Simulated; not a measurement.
# Gd2, PBE: a self-consistent calculation at fixed positions

Program: an electronic-structure code (development build), plane waves with its own PAW datasets. The cell matches entry 1526591 of the Crystallography Open Database, at 0.985 times its volume per atom.

## Input

Lengths are in Å, energies in eV and positions fractional. Keys for the starting density, mixing and convergence are left out.

```yaml
crystal:
  lattice:
    - [7.65048072, 0.0, 0.0]
    - [0.0, 3.88981523, 0.0]
    - [0.0, 0.0, 11.62148716]
  atoms:
    - { symbol: Gd, position: [0.25, 0.5, 0.5] }
    - { symbol: Gd, position: [0.75, 0.5, 0.5] }
kpoints:
  mp_grid: { grid: [3, 5, 2], shift: [0.5, 0.0, 0.0] }
magnetization:
  spin_polarized: true
scf:
  occupations: { method: cold, width: 0.011 }
hamiltonian:
  pseudopotentials: { kind: paw }
  xc: pbe
basis:
  ecutwfc: 420
```

## Result

- Free energy: -18660.5323 eV per cell, -9330.2661 eV per atom (its zero depends on the PAW datasets)
- Energy extrapolated to zero smearing: -18660.5321 eV per cell
- Valence electrons: 36
- k-points at the start of the run: 12
- Spin: collinear
- Total spin moment of the cell: about 15.0 μB

Electrons near each atom are the smooth valence density's integral over a sphere (radii in Å: Gd 1.40). The spheres may overlap, only waves up to 11 Å⁻¹ are summed, and the values aren't ionic charges. The spin moments are the program's own, from other spheres that don't overlap.

| Atom | Electrons | Spin moment, μB |
|---|---|---|
| Gd 1 | 15.60 | 7.17 |
| Gd 2 | 15.60 | 7.17 |

Long-wave Fourier components of the smooth valence density, as its integral over the cell times exp(-iG·r), in electrons:

| h k l | d, Å | Re | Im |
|---|---|---|---|
| 0 0 1 | 11.621 | -34.3 | 0.00 |
| 0 0 2 | 5.811 | 30.3 | 0.00 |
| 0 1 0 | 3.890 | -24.5 | 0.00 |
| 0 0 3 | 3.874 | -25.5 | 0.00 |
| 2 0 0 | 3.825 | -24.2 | 0.00 |
| 0 1 1 | 3.689 | 23.9 | 0.00 |
| 0 1 -1 | 3.689 | 23.9 | 0.00 |
| 2 0 1 | 3.634 | 23.6 | 0.00 |
| 2 0 -1 | 3.634 | 23.6 | 0.00 |
| 0 1 2 | 3.232 | -22.1 | 0.00 |
| 0 1 -2 | 3.232 | -22.1 | 0.00 |
| 2 0 2 | 3.195 | -21.9 | 0.00 |
| 2 0 -2 | 3.195 | -21.9 | 0.00 |
| 0 0 4 | 2.905 | 20.8 | 0.00 |

A later search on this cell and these settings reached a state 2.0 meV per atom lower, so the state above isn't the ground state.
